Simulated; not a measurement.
# B2Cl6, PBE: a self-consistent calculation at fixed positions

Program: an electronic-structure code (development build), plane waves with its own PAW datasets. The cell is a known structure type with other elements put in, at an estimated volume. It was generated, and needn't be a real material.

## Input

Lengths are in Å, energies in eV and positions fractional. Keys for the starting density, mixing and convergence are left out.

```yaml
crystal:
  lattice:
    - [6.167018, 0.0, 0.0]
    - [-3.083509, 5.340794, 0.0]
    - [0.0, 0.0, 6.56617]
  atoms:
    - { symbol: B, position: [0.3333, 0.6667, 0.25] }
    - { symbol: B, position: [0.6666, 0.3333, 0.75] }
    - { symbol: Cl, position: [0.04715, 0.36314, 0.25] }
    - { symbol: Cl, position: [0.68401, 0.04715, 0.75] }
    - { symbol: Cl, position: [0.63686, 0.68401, 0.25] }
    - { symbol: Cl, position: [0.95285, 0.63686, 0.75] }
    - { symbol: Cl, position: [0.31599, 0.95285, 0.25] }
    - { symbol: Cl, position: [0.36314, 0.31599, 0.75] }
kpoints:
  mp_grid: { grid: [4, 4, 3], shift: [0.0, 0.0, 0.5] }
magnetization:
  spin_polarized: false
scf:
  occupations: { method: fermi_dirac, width: 0.0461 }
  lower_state_search: "off"
hamiltonian:
  pseudopotentials: { kind: paw }
  xc: pbe
basis:
  ecutwfc: 420
```

## Result

- Free energy: -6796.0222 eV per cell, -849.5028 eV per atom (its zero depends on the PAW datasets)
- Energy extrapolated to zero smearing: -6796.0222 eV per cell
- Valence electrons: 48
- k-points at the start of the run: 20
- Spin: not polarised

Electrons near each atom are the smooth valence density's integral over a sphere (radii in Å: B 1.15, Cl 1.28). The spheres may overlap, only waves up to 11 Å⁻¹ are summed, and the values aren't ionic charges.

| Atom | Electrons |
|---|---|
| B 1 | 3.10 |
| B 2 | 3.10 |
| Cl 3 | 6.27 |
| Cl 4 | 6.27 |
| Cl 5 | 6.27 |
| Cl 6 | 6.27 |
| Cl 7 | 6.27 |
| Cl 8 | 6.27 |

Long-wave Fourier components of the smooth valence density, as its integral over the cell times exp(-iG·r), in electrons:

| h k l | d, Å | Re | Im |
|---|---|---|---|
| 1 0 0 | 5.341 | -3.24 | 0.00 |
| 1 -1 0 | 5.341 | -3.24 | 0.00 |
| 0 1 0 | 5.341 | -3.24 | 0.00 |
| 1 0 1 | 4.143 | -7.43 | 0.00 |
| 1 0 -1 | 4.143 | 7.43 | 0.00 |
| 1 -1 1 | 4.143 | 7.43 | 0.00 |
| 1 -1 -1 | 4.143 | -7.43 | 0.00 |
| 0 1 1 | 4.143 | 7.43 | 0.00 |
| 0 1 -1 | 4.143 | -7.43 | 0.00 |
| 0 0 2 | 3.283 | -26.1 | 0.00 |
| 2 -1 0 | 3.083 | -7.67 | 0.00 |
| 1 1 0 | 3.083 | -7.67 | 0.00 |
| 1 -2 0 | 3.083 | -7.67 | 0.00 |
| 1 0 2 | 2.797 | 1.83 | 0.00 |

This state isn't known to be the ground state.
